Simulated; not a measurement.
# Rh3CaBTe, a composed functional: a self-consistent calculation at fixed positions

Program: an electronic-structure code (development build), plane waves with its own PAW datasets. The cell is a crystal's, with a point defect. It was generated, and needn't be a real material.

## Input

Lengths are in Å, energies in eV and positions fractional. Keys for the starting density, mixing and convergence are left out.

```yaml
crystal:
  lattice:
    - [6.240658, -0.015761, -0.024652]
    - [-3.133978, 5.41146, 0.018596]
    - [-0.012963, 0.003807, 3.282836]
  atoms:
    - { symbol: Rh, position: [0.50535, 0.024372, 0.022157] }
    - { symbol: Rh, position: [0.511955, 0.496098, 0.977755] }
    - { symbol: Rh, position: [0.99589, 0.508465, 0.00252] }
    - { symbol: Ca, position: [0.997248, 0.999986, 0.456478] }
    - { symbol: B, position: [0.334888, 0.673441, 0.52942] }
    - { symbol: Te, position: [0.66614, 0.33547, 0.445777] }
kpoints:
  mp_grid: { grid: [2, 2, 4], shift: [0, 0, 0] }
magnetization:
  spin_polarized: false
scf:
  occupations: { method: fermi_dirac }
hamiltonian:
  pseudopotentials: { kind: paw }
  xc:
    exchange: hjs_pbesol
    correlation: pbesol
    exx: { coeff: 0.24, omega: 0.212 }
basis:
  ecutwfc: 420
```

## Result

The hybrid ran on the mesh above. Its free energy and density were then corrected to a 4×4×6 mesh, by adding the change that a PBEsol run showed between the two meshes.

- Free energy: -27951.6984 eV per cell, -4658.6164 eV per atom (its zero depends on the PAW datasets)
- Valence electrons: 80
- k-points at the start of the run: 12
- Spin: not polarised

Electrons near each atom are the smooth valence density's integral over a sphere (radii in Å: Rh 1.40, Ca 1.40, B 1.15, Te 1.40). The spheres may overlap, only waves up to 11 Å⁻¹ are summed, and the values aren't ionic charges.

| Atom | Electrons |
|---|---|
| Rh 1 | 16.65 |
| Rh 2 | 16.56 |
| Rh 3 | 16.50 |
| Ca 4 | 8.28 |
| B 5 | 2.26 |
| Te 6 | 15.16 |

Long-wave Fourier components of the smooth valence density, as its integral over the cell times exp(-iG·r), in electrons:

| h k l | d, Å | Re | Im |
|---|---|---|---|
| 1 -1 0 | 5.416 | -14.3 | -13.8 |
| 0 1 0 | 5.404 | -14.7 | -11.1 |
| 1 0 0 | 5.392 | -14.5 | 11.5 |
| 0 0 1 | 3.283 | 17.8 | -4.96 |
| 1 -2 0 | 3.127 | 5.80 | 0.30 |
| 2 -1 0 | 3.120 | 5.59 | 2.15 |
| 1 1 0 | 3.113 | 5.56 | 1.77 |
| 1 -1 -1 | 2.817 | -7.78 | 0.24 |
| 1 0 -1 | 2.811 | -13.0 | -4.71 |
| 0 1 1 | 2.808 | -13.5 | 2.16 |
| 0 1 -1 | 2.803 | -7.63 | 7.52 |
| 1 -1 1 | 2.797 | -13.3 | 6.07 |
| 1 0 1 | 2.797 | -7.53 | -5.06 |
| 2 -2 0 | 2.708 | 28.8 | 8.40 |

This state isn't known to be the ground state.
